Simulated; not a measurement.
# CeHg, PBE: a self-consistent calculation at fixed positions

Program: an electronic-structure code (development build), plane waves with its own PAW datasets. The cell matches entry 1525026 of the Crystallography Open Database, at 1.005 times its volume per atom.

## Input

Lengths are in Å, energies in eV and positions fractional. Keys for the starting density, mixing and convergence are left out.

```yaml
crystal:
  lattice:
    - [3.814721, 0.0, 0.0]
    - [0.0, 3.814721, 0.0]
    - [0.0, 0.0, 3.814721]
  atoms:
    - { symbol: Ce, position: [0.0, 0.0, 0.0] }
    - { symbol: Hg, position: [0.5, 0.5, 0.5] }
kpoints:
  mp_grid: { grid: [5, 5, 5], shift: [0.0, 0.0, 0.0] }
magnetization:
  spin_polarized: false
scf:
  occupations: { method: fermi_dirac, width: 0.0103 }
  lower_state_search: "off"
hamiltonian:
  pseudopotentials: { kind: paw }
  xc: pbe
basis:
  ecutwfc: 420
```

## Result

- Free energy: -20389.5621 eV per cell, -10194.7811 eV per atom (its zero depends on the PAW datasets)
- Energy extrapolated to zero smearing: -20389.5607 eV per cell
- Valence electrons: 32
- k-points at the start of the run: 10
- Spin: not polarised

Electrons near each atom are the smooth valence density's integral over a sphere (radii in Å: Ce 1.40, Hg 1.40). The spheres may overlap, only waves up to 11 Å⁻¹ are summed, and the values aren't ionic charges.

| Atom | Electrons |
|---|---|
| Ce 1 | 9.31 |
| Hg 2 | 18.67 |

Long-wave Fourier components of the smooth valence density, as its integral over the cell times exp(-iG·r), in electrons:

| h k l | d, Å | Re | Im |
|---|---|---|---|
| 0 0 1 | 3.815 | -8.45 | 0.00 |
| 0 1 0 | 3.815 | -8.45 | 0.00 |
| 1 0 0 | 3.815 | -8.45 | 0.00 |
| 0 1 1 | 2.697 | 15.0 | 0.00 |
| 0 1 -1 | 2.697 | 15.0 | 0.00 |
| 1 0 1 | 2.697 | 15.0 | 0.00 |
| 1 0 -1 | 2.697 | 15.0 | 0.00 |
| 1 1 0 | 2.697 | 15.0 | 0.00 |
| 1 -1 0 | 2.697 | 15.0 | 0.00 |
| 1 1 1 | 2.202 | -6.54 | 0.00 |
| 1 1 -1 | 2.202 | -6.54 | 0.00 |
| 1 -1 1 | 2.202 | -6.54 | 0.00 |
| 1 -1 -1 | 2.202 | -6.54 | 0.00 |
| 0 0 2 | 1.907 | 8.35 | 0.00 |

This state isn't known to be the ground state.
